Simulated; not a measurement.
# Pt4In2Cs4, a composed functional: a self-consistent calculation at fixed positions

Program: an electronic-structure code (development build), plane waves with its own PAW datasets. The cell is a known structure type with other elements put in, at an estimated volume. It was generated, and needn't be a real material.

## Input

Lengths are in Å, energies in eV and positions fractional. Keys for the starting density, mixing and convergence are left out.

```yaml
crystal:
  lattice:
    - [5.467129, 3.189336, 0.0]
    - [5.467129, -3.189336, 0.0]
    - [2.01451, 0.0, -8.609205]
  atoms:
    - { symbol: Pt, position: [0.27382, 0.99836, 0.99744] }
    - { symbol: Pt, position: [0.00164, 0.72618, 0.50256] }
    - { symbol: Pt, position: [0.72618, 0.00164, 0.00256] }
    - { symbol: Pt, position: [0.99836, 0.27382, 0.49744] }
    - { symbol: In, position: [0.1312, 0.8688, 0.75] }
    - { symbol: In, position: [0.8688, 0.1312, 0.25] }
    - { symbol: Cs, position: [0.49302, 0.21062, 0.64778] }
    - { symbol: Cs, position: [0.78938, 0.50698, 0.85222] }
    - { symbol: Cs, position: [0.50698, 0.78938, 0.35222] }
    - { symbol: Cs, position: [0.21062, 0.49302, 0.14778] }
kpoints:
  mp_grid: { grid: [2, 2, 1], shift: [0, 0, 0] }
magnetization:
  spin_polarized: false
scf:
  occupations: { method: fermi_dirac }
hamiltonian:
  pseudopotentials: { kind: paw }
  xc:
    exchange: pbe
    correlation: pbe
    exx: { coeff: 0.262, omega: 0.155 }
basis:
  ecutwfc: 420
```

## Result

The hybrid ran on the mesh above. Its free energy and density were then corrected to a 4×4×2 mesh, by adding the change that a PBE run showed between the two meshes.

- Free energy: -84009.2595 eV per cell, -8400.9259 eV per atom (its zero depends on the PAW datasets)
- Valence electrons: 134
- k-points at the start of the run: 3
- Spin: not polarised

Electrons near each atom are the smooth valence density's integral over a sphere (radii in Å: Pt 1.40, In 1.40, Cs 1.40). The spheres may overlap, only waves up to 11 Å⁻¹ are summed, and the values aren't ionic charges.

| Atom | Electrons |
|---|---|
| Pt 1 | 16.89 |
| Pt 2 | 16.89 |
| Pt 3 | 16.89 |
| Pt 4 | 16.89 |
| In 5 | 11.37 |
| In 6 | 11.37 |
| Cs 7 | 6.72 |
| Cs 8 | 6.72 |
| Cs 9 | 6.72 |
| Cs 10 | 6.72 |

Long-wave Fourier components of the smooth valence density, as its integral over the cell times exp(-iG·r), in electrons:

| h k l | d, Å | Re | Im |
|---|---|---|---|
| 0 1 0 | 5.472 | 31.6 | 0.00 |
| 1 0 0 | 5.472 | 31.6 | 0.00 |
| 1 1 0 | 5.323 | 5.66 | 0.00 |
| 0 1 1 | 4.884 | 18.7 | 0.00 |
| 1 0 1 | 4.884 | -18.7 | 0.00 |
| 0 1 -1 | 4.391 | 32.1 | 0.00 |
| 1 0 -1 | 4.391 | -32.1 | 0.00 |
| 0 0 2 | 4.305 | 31.4 | 0.00 |
| 1 1 2 | 3.797 | -5.91 | 0.00 |
| 0 1 2 | 3.594 | 4.37 | 0.00 |
| 1 0 2 | 3.594 | 4.37 | 0.00 |
| 0 1 -2 | 3.206 | 16.2 | 0.00 |
| 1 0 -2 | 3.206 | 16.2 | 0.00 |
| 1 -1 0 | 3.189 | -11.3 | 0.00 |

This state isn't known to be the ground state.
